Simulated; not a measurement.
# F6MnSn, r2SCAN: a self-consistent calculation at fixed positions

Program: an electronic-structure code (development build), plane waves with its own PAW datasets. The cell is a known structure type with other elements put in, at an estimated volume. It was generated, and needn't be a real material.

## Input

Lengths are in Å, energies in eV and positions fractional. Keys for the starting density, mixing and convergence are left out.

```yaml
crystal:
  lattice:
    - [5.33065243, 0.0, 0.0]
    - [-2.66532621, 4.61648147, 0.0]
    - [0.0, -3.07765127, 4.75097104]
  atoms:
    - { symbol: F, position: [0.421, 0.23, 0.249] }
    - { symbol: F, position: [0.019, 0.44, 0.249] }
    - { symbol: F, position: [0.809, 0.828, 0.249] }
    - { symbol: F, position: [0.579, 0.77, 0.751] }
    - { symbol: F, position: [0.981, 0.56, 0.751] }
    - { symbol: F, position: [0.191, 0.172, 0.751] }
    - { symbol: Mn, position: [0.5, 0.0, 0.5] }
    - { symbol: Sn, position: [0.0, 0.0, 0.0] }
kpoints:
  mp_grid: { grid: [4, 5, 4], shift: [0.5, 0.5, 0.5] }
magnetization:
  spin_polarized: false
scf:
  occupations: { method: gaussian, width: 0.0775 }
  lower_state_search: "off"
hamiltonian:
  pseudopotentials: { kind: paw }
  xc: r2scan
basis:
  ecutwfc: 500
```

## Result

- Free energy: -14799.0621 eV per cell, -1849.8828 eV per atom (its zero depends on the PAW datasets)
- Energy extrapolated to zero smearing: -14799.0404 eV per cell
- Valence electrons: 71
- k-points at the start of the run: 40
- Spin: not polarised

Electrons near each atom are the smooth valence density's integral over a sphere (radii in Å: F 0.96, Mn 1.40, Sn 1.40). The spheres may overlap, only waves up to 11 Å⁻¹ are summed, and the values aren't ionic charges.

| Atom | Electrons |
|---|---|
| F 1 | 6.69 |
| F 2 | 6.69 |
| F 3 | 6.69 |
| F 4 | 6.69 |
| F 5 | 6.69 |
| F 6 | 6.69 |
| Mn 7 | 13.39 |
| Sn 8 | 12.46 |

Long-wave Fourier components of the smooth valence density, as its integral over the cell times exp(-iG·r), in electrons:

| h k l | d, Å | Re | Im |
|---|---|---|---|
| 0 0 1 | 4.751 | -1.62 | 0.00 |
| 0 1 -1 | 4.392 | 4.11 | 0.00 |
| 1 0 0 | 4.392 | 4.11 | 0.00 |
| 1 -1 0 | 4.392 | 4.11 | 0.00 |
| 1 -1 1 | 3.875 | 16.8 | 0.00 |
| 0 1 0 | 3.875 | 16.8 | 0.00 |
| 1 0 -1 | 3.875 | 16.8 | 0.00 |
| 0 1 -2 | 2.821 | 21.1 | 0.00 |
| 1 0 1 | 2.821 | 21.1 | 0.00 |
| 1 -1 -1 | 2.821 | 21.1 | 0.00 |
| 2 -1 0 | 2.665 | 3.21 | 0.00 |
| 1 1 -1 | 2.665 | 3.21 | 0.00 |
| 1 -2 1 | 2.665 | 3.21 | 0.00 |
| 1 0 -2 | 2.425 | -7.00 | 0.00 |

This state isn't known to be the ground state.
